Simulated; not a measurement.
# SnRhMn, HSE06: a self-consistent calculation at fixed positions

Program: an electronic-structure code (development build), plane waves with its own PAW datasets. The cell is a known structure type with other elements put in, at an estimated volume. It was generated, and needn't be a real material.

## Input

Lengths are in Å, energies in eV and positions fractional. Keys for the starting density, mixing and convergence are left out.

```yaml
crystal:
  lattice:
    - [0.0, 3.053302, 3.053302]
    - [3.053302, 0.0, 3.053302]
    - [3.053302, 3.053302, 0.0]
  atoms:
    - { symbol: Sn, position: [0.0, 0.0, 0.0] }
    - { symbol: Rh, position: [0.5, 0.5, 0.5] }
    - { symbol: Mn, position: [0.25, 0.25, 0.25] }
kpoints:
  mp_grid: { grid: [3, 3, 3], shift: [0, 0, 0] }
magnetization:
  spin_polarized: false
scf:
  occupations: { method: fermi_dirac }
hamiltonian:
  pseudopotentials: { kind: paw }
  xc: hse06
basis:
  ecutwfc: 420
```

## Result

The hybrid ran on the mesh above. Its free energy and density were then corrected to a 5×5×5 mesh, by adding the change that a PBE run showed between the two meshes.

- Free energy: -16327.9490 eV per cell, -5442.6497 eV per atom (its zero depends on the PAW datasets)
- Valence electrons: 46
- k-points at the start of the run: 4
- Spin: not polarised

Electrons near each atom are the smooth valence density's integral over a sphere (radii in Å: Sn 1.40, Rh 1.40, Mn 1.40). The spheres may overlap, only waves up to 11 Å⁻¹ are summed, and the values aren't ionic charges.

| Atom | Electrons |
|---|---|
| Sn 1 | 12.32 |
| Rh 2 | 16.13 |
| Mn 3 | 14.59 |

Long-wave Fourier components of the smooth valence density, as the integral over the cell of the density times exp(-iG·r), in electrons:

| h k l | d, Å | Re | Im |
|---|---|---|---|
| 0 0 1 | 3.526 | -2.84 | -11.3 |
| 0 1 0 | 3.526 | -2.84 | -11.3 |
| 1 0 0 | 3.526 | -2.84 | -11.3 |
| 1 1 1 | 3.526 | -2.84 | 11.3 |
| 0 1 1 | 3.053 | 8.57 | 0.00 |
| 1 0 1 | 3.053 | 8.57 | 0.00 |
| 1 1 0 | 3.053 | 8.57 | 0.00 |
| 0 1 -1 | 2.159 | 21.2 | 0.00 |
| 1 0 -1 | 2.159 | 21.2 | 0.00 |
| 1 1 2 | 2.159 | 21.2 | 0.00 |
| 1 2 1 | 2.159 | 21.2 | 0.00 |
| 1 -1 0 | 2.159 | 21.2 | 0.00 |
| 2 1 1 | 2.159 | 21.2 | 0.00 |
| 0 1 2 | 1.841 | -1.14 | 6.77 |

This state isn't known to be the ground state. Spin polarisation was switched off, and a magnetic state may lie much lower.
